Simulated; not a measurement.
# CeN, PBE0: a self-consistent calculation at fixed positions

Program: an electronic-structure code (development build), plane waves with its own PAW datasets. The cell is strained, with displaced atoms. It was generated, and needn't be a real material.

## Input

Lengths are in Å, energies in eV and positions fractional. Keys for the starting density, mixing and convergence are left out.

```yaml
crystal:
  lattice:
    - [0.021721, 2.496184, 2.488783]
    - [2.498692, -0.001226, 2.51173]
    - [2.505083, 2.525522, -0.007617]
  atoms:
    - { symbol: Ce, position: [0.019091, 0.025004, 0.969425], spin: 1.0 }
    - { symbol: "N", position: [0.555113, 0.51667, 0.465917] }
kpoints:
  mp_grid: { grid: [6, 6, 6], shift: [0, 0, 0] }
magnetization:
  spin_polarized: true
scf:
  occupations: { method: gaussian, width: 0.0911 }
hamiltonian:
  pseudopotentials: { kind: paw }
  xc: pbe0
basis:
  ecutwfc: 420
```

## Result

- Free energy: -6964.2530 eV per cell, -3482.1265 eV per atom (its zero depends on the PAW datasets)
- Energy extrapolated to zero smearing: -6964.2529 eV per cell
- Valence electrons: 17
- k-points at the start of the run: 112
- Spin: collinear
- Total spin moment of the cell: about -0.1 μB

Electrons near each atom are the smooth valence density's integral over a sphere (radii in Å: Ce 1.40, N 1.02). The spheres may overlap, only waves up to 11 Å⁻¹ are summed, and the values aren't ionic charges. The spin moments are the program's own, from other spheres that don't overlap.

| Atom | Electrons | Spin moment, μB |
|---|---|---|
| Ce 1 | 9.38 | -0.11 |
| N 2 | 4.86 | 0.01 |

Long-wave Fourier components of the smooth valence density, as its integral over the cell times exp(-iG·r), in electrons:

| h k l | d, Å | Re | Im |
|---|---|---|---|
| 0 0 1 | 2.906 | 0.81 | 0.08 |
| 0 1 0 | 2.896 | 0.76 | -0.30 |
| 1 1 1 | 2.894 | 0.87 | 0.44 |
| 1 0 0 | 2.861 | 0.91 | 0.65 |
| 1 0 1 | 2.511 | 5.94 | -0.17 |
| 1 1 0 | 2.504 | 5.53 | -2.11 |
| 0 1 1 | 2.491 | 5.85 | 0.42 |
| 0 1 -1 | 1.784 | 2.10 | -0.71 |
| 1 1 2 | 1.778 | 2.18 | 0.03 |
| 1 2 1 | 1.771 | 2.04 | -0.67 |
| 2 1 1 | 1.762 | 1.82 | -0.97 |
| 1 0 -1 | 1.760 | 1.82 | -0.99 |
| 1 -1 0 | 1.759 | 2.02 | -0.36 |
| 1 0 2 | 1.522 | -1.21 | -0.13 |

This state isn't known to be the ground state. A hybrid can settle in a wrong state on a partly filled d or f shell, so these values are doubtful.
